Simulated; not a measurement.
# SrC2N2Br2H8, a composed functional: a self-consistent calculation at fixed positions

Program: an electronic-structure code (development build), plane waves with its own PAW datasets. The cell is a stack of two films. It was generated, and needn't be a real material.

## Input

Lengths are in Å, energies in eV and positions fractional. Keys for the starting density, mixing and convergence are left out.

```yaml
crystal:
  lattice:
    - [5.869749, 0.004879, -0.003685]
    - [0.003602, 4.333004, -0.00116]
    - [-0.005526, -0.002355, 8.807147]
  atoms:
    - { symbol: Sr, position: [0.900779, 0.279359, 0.125922] }
    - { symbol: C, position: [0.406497, 0.397677, 0.089278] }
    - { symbol: C, position: [0.40579, 0.182041, 0.174291] }
    - { symbol: "N", position: [0.642418, 0.570652, 0.470053] }
    - { symbol: "N", position: [0.145095, 0.575377, 0.784882] }
    - { symbol: Br, position: [0.14404, 0.030442, 0.460877] }
    - { symbol: Br, position: [0.634791, 0.100806, 0.785051] }
    - { symbol: H, position: [0.799096, 0.713436, 0.464713] }
    - { symbol: H, position: [0.137113, 0.710127, 0.69873] }
    - { symbol: H, position: [0.486237, 0.719863, 0.465968] }
    - { symbol: H, position: [0.136569, 0.718011, 0.878793] }
    - { symbol: H, position: [0.994579, 0.407967, 0.796853] }
    - { symbol: H, position: [0.638166, 0.416207, 0.378929] }
    - { symbol: H, position: [0.300043, 0.407215, 0.788273] }
    - { symbol: H, position: [0.632567, 0.421892, 0.556704] }
kpoints:
  mp_grid: { grid: [3, 4, 2], shift: [0.5, 0.0, 0.5] }
magnetization:
  spin_polarized: false
scf:
  occupations: { method: fermi_dirac, width: 0.1179 }
  lower_state_search: "off"
hamiltonian:
  pseudopotentials: { kind: paw }
  xc: { exchange: slater, correlation: lyp }
basis:
  ecutwfc: 420
```

## Result

- Free energy: -10040.3398 eV per cell, -669.3560 eV per atom (its zero depends on the PAW datasets)
- Energy extrapolated to zero smearing: -10040.3100 eV per cell
- Valence electrons: 50
- k-points at the start of the run: 12
- Spin: not polarised

Electrons near each atom are the smooth valence density's integral over a sphere (radii in Å: Sr 1.40, C 1.06, N 1.02, Br 1.40, H 0.66). The spheres may overlap, only waves up to 11 Å⁻¹ are summed, and the values aren't ionic charges.

| Atom | Electrons |
|---|---|
| Sr 1 | 7.90 |
| C 2 | 4.22 |
| C 3 | 4.22 |
| N 4 | 5.48 |
| N 5 | 5.47 |
| Br 6 | 5.99 |
| Br 7 | 5.98 |
| H 8 | 0.76 |
| H 9 | 1.04 |
| H 10 | 0.74 |
| H 11 | 0.90 |
| H 12 | 0.72 |
| H 13 | 0.88 |
| H 14 | 0.68 |
| H 15 | 0.96 |

Long-wave Fourier components of the smooth valence density, as its integral over the cell times exp(-iG·r), in electrons:

| h k l | d, Å | Re | Im |
|---|---|---|---|
| 0 0 1 | 8.807 | 0.31 | -0.76 |
| 1 0 0 | 5.870 | -0.38 | 0.03 |
| 1 0 -1 | 4.887 | -0.05 | -1.57 |
| 1 0 1 | 4.881 | 2.28 | -0.25 |
| 0 0 2 | 4.404 | -0.45 | -2.67 |
| 0 1 0 | 4.333 | -4.49 | -9.75 |
| 0 1 -1 | 3.889 | 5.03 | -7.84 |
| 0 1 1 | 3.887 | -8.81 | -9.13 |
| 1 0 -2 | 3.525 | -2.08 | 2.46 |
| 1 0 2 | 3.520 | -0.19 | 1.96 |
| 1 1 0 | 3.489 | 3.25 | -0.22 |
| 1 -1 0 | 3.483 | -1.91 | -1.34 |
| 1 1 -1 | 3.245 | 8.20 | 9.81 |
| 1 1 1 | 3.242 | -11.7 | 6.52 |

This state isn't known to be the ground state.
